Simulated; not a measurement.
# Cu4Sc4O8, a composed functional: a self-consistent calculation at fixed positions

Program: an electronic-structure code (development build), plane waves with its own PAW datasets. The cell is a slab in vacuum. It was generated, and needn't be a real material.

## Input

Lengths are in Å, energies in eV and positions fractional. Keys for the starting density, mixing and convergence are left out.

```yaml
crystal:
  lattice:
    - [5.436993, 0.0, 0.0]
    - [-0.018991, 11.722906, 0.0]
    - [0.0, 0.0, 18.77203104]
  atoms:
    - { symbol: Cu, position: [0.58684, 0.265124, 0.45367417] }
    - { symbol: Cu, position: [0.09498, 0.265805, 0.54179624] }
    - { symbol: Cu, position: [0.903837, 0.758946, 0.46287752] }
    - { symbol: Cu, position: [0.438535, 0.760517, 0.53703117] }
    - { symbol: Sc, position: [0.241723, 0.000802, 0.46282045] }
    - { symbol: Sc, position: [0.765388, 0.012268, 0.5386039] }
    - { symbol: Sc, position: [0.254109, 0.506162, 0.45980293] }
    - { symbol: Sc, position: [0.762251, 0.498296, 0.52909538] }
    - { symbol: O, position: [0.588016, 0.084182, 0.45830048] }
    - { symbol: O, position: [0.101747, 0.081695, 0.53450865] }
    - { symbol: O, position: [0.906092, 0.594815, 0.45700708] }
    - { symbol: O, position: [0.438021, 0.588233, 0.5420852] }
    - { symbol: O, position: [0.580499, 0.408462, 0.45694761] }
    - { symbol: O, position: [0.060623, 0.401284, 0.54530337] }
    - { symbol: O, position: [0.909673, 0.902059, 0.4528013] }
    - { symbol: O, position: [0.460751, 0.916527, 0.5471987] }
kpoints:
  mp_grid: { grid: [4, 2, 1], shift: [0.0, 0.0, 0.0] }
magnetization:
  spin_polarized: false
scf:
  occupations: { method: fermi_dirac, width: 0.0603 }
  lower_state_search: "off"
hamiltonian:
  pseudopotentials: { kind: paw }
  xc:
    exchange: { pbe: { weight: 1.0, kappa: 1.259, mu: 0.1563 } }
    correlation: { pbe: { weight: 1.0, beta: 0.0798 } }
efield:
  axis: 3
  dipole_correction: true
  amplitude: -0.123
basis:
  ecutwfc: 420
```

## Result

- Free energy: -39367.2345 eV per cell, -2460.4522 eV per atom (its zero depends on the PAW datasets)
- Energy extrapolated to zero smearing: -39367.2345 eV per cell
- Valence electrons: 168
- k-points at the start of the run: 6
- Spin: not polarised

Electrons near each atom are the smooth valence density's integral over a sphere (radii in Å: Cu 1.40, Sc 1.40, O 0.95). The spheres may overlap, only waves up to 11 Å⁻¹ are summed, and the values aren't ionic charges.

| Atom | Electrons |
|---|---|
| Cu 1 | 19.01 |
| Cu 2 | 19.31 |
| Cu 3 | 19.20 |
| Cu 4 | 18.62 |
| Sc 5 | 10.11 |
| Sc 6 | 10.03 |
| Sc 7 | 9.64 |
| Sc 8 | 10.28 |
| O 9 | 5.63 |
| O 10 | 5.74 |
| O 11 | 5.68 |
| O 12 | 5.62 |
| O 13 | 5.79 |
| O 14 | 5.83 |
| O 15 | 5.71 |
| O 16 | 5.66 |

Long-wave Fourier components of the smooth valence density, as its integral over the cell times exp(-iG·r), in electrons:

| h k l | d, Å | Re | Im |
|---|---|---|---|
| 0 0 1 | 18.772 | -161 | -1.31 |
| 0 1 0 | 11.723 | -0.79 | -0.08 |
| 0 1 1 | 9.943 | 0.73 | 0.35 |
| 0 1 -1 | 9.943 | 0.85 | -0.84 |
| 0 0 2 | 9.386 | 141 | 2.33 |
| 0 1 2 | 7.327 | -0.75 | 0.06 |
| 0 1 -2 | 7.327 | -0.82 | 2.24 |
| 0 0 3 | 6.257 | -111 | -2.81 |
| 0 2 0 | 5.862 | -13.9 | 9.84 |
| 0 2 1 | 5.595 | 13.1 | -9.06 |
| 0 2 -1 | 5.595 | 13.7 | -9.41 |
| 0 1 3 | 5.520 | 0.88 | -1.07 |
| 0 1 -3 | 5.520 | 0.64 | -3.85 |
| 1 0 0 | 5.437 | -1.83 | 5.52 |

This state isn't known to be the ground state.
